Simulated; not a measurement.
# P2Bi6, a composed functional: a self-consistent calculation at fixed positions

Program: an electronic-structure code (development build), plane waves with its own PAW datasets. The cell is a known structure type with other elements put in, at an estimated volume. It was generated, and needn't be a real material.

## Input

Lengths are in Å, energies in eV and positions fractional. Keys for the starting density, mixing and convergence are left out.

```yaml
crystal:
  lattice:
    - [6.166355, 0.0, 0.0]
    - [0.0, 6.166355, 0.0]
    - [0.0, 0.0, 6.166355]
  atoms:
    - { symbol: P, position: [0.0, 0.0, 0.0] }
    - { symbol: P, position: [0.5, 0.5, 0.5] }
    - { symbol: Bi, position: [0.25, 0.0, 0.5] }
    - { symbol: Bi, position: [0.5, 0.75, 0.0] }
    - { symbol: Bi, position: [0.75, 0.0, 0.5] }
    - { symbol: Bi, position: [0.5, 0.25, 0.0] }
    - { symbol: Bi, position: [0.0, 0.5, 0.75] }
    - { symbol: Bi, position: [0.0, 0.5, 0.25] }
kpoints:
  mp_grid: { grid: [3, 3, 3], shift: [0.5, 0.5, 0.5] }
magnetization:
  spin_polarized: false
scf:
  occupations: { method: fermi_dirac, width: 0.0331 }
  lower_state_search: "off"
hamiltonian:
  pseudopotentials: { kind: paw }
  xc:
    exchange: { pbe: { weight: 1.0, kappa: 0.646, mu: 0.2109 } }
    correlation: lyp
basis:
  ecutwfc: 420
```

## Result

- Free energy: -75656.9047 eV per cell, -9457.1131 eV per atom (its zero depends on the PAW datasets)
- Energy extrapolated to zero smearing: -75656.8958 eV per cell
- Valence electrons: 100
- k-points at the start of the run: 4
- Spin: not polarised

Electrons near each atom are the smooth valence density's integral over a sphere (radii in Å: P 1.39, Bi 1.40). The spheres may overlap, only waves up to 11 Å⁻¹ are summed, and the values aren't ionic charges.

| Atom | Electrons |
|---|---|
| P 1 | 4.01 |
| P 2 | 4.01 |
| Bi 3 | 12.74 |
| Bi 4 | 12.74 |
| Bi 5 | 12.74 |
| Bi 6 | 12.74 |
| Bi 7 | 12.74 |
| Bi 8 | 12.74 |

Long-wave Fourier components of the smooth valence density, as its integral over the cell times exp(-iG·r), in electrons:

| h k l | d, Å | Re | Im |
|---|---|---|---|
| 0 1 1 | 4.360 | -15.2 | 0.00 |
| 0 1 -1 | 4.360 | -15.2 | 0.00 |
| 1 0 1 | 4.360 | -15.2 | 0.00 |
| 1 0 -1 | 4.360 | -15.2 | 0.00 |
| 1 1 0 | 4.360 | -15.2 | 0.00 |
| 1 -1 0 | 4.360 | -15.2 | 0.00 |
| 0 0 2 | 3.083 | 19.9 | 0.00 |
| 0 2 0 | 3.083 | 19.9 | 0.00 |
| 2 0 0 | 3.083 | 19.9 | 0.00 |
| 0 1 2 | 2.758 | 28.5 | 0.00 |
| 0 1 -2 | 2.758 | 28.5 | 0.00 |
| 0 2 1 | 2.758 | -28.5 | 0.00 |
| 0 2 -1 | 2.758 | -28.5 | 0.00 |
| 1 0 2 | 2.758 | -28.5 | 0.00 |

This state isn't known to be the ground state.
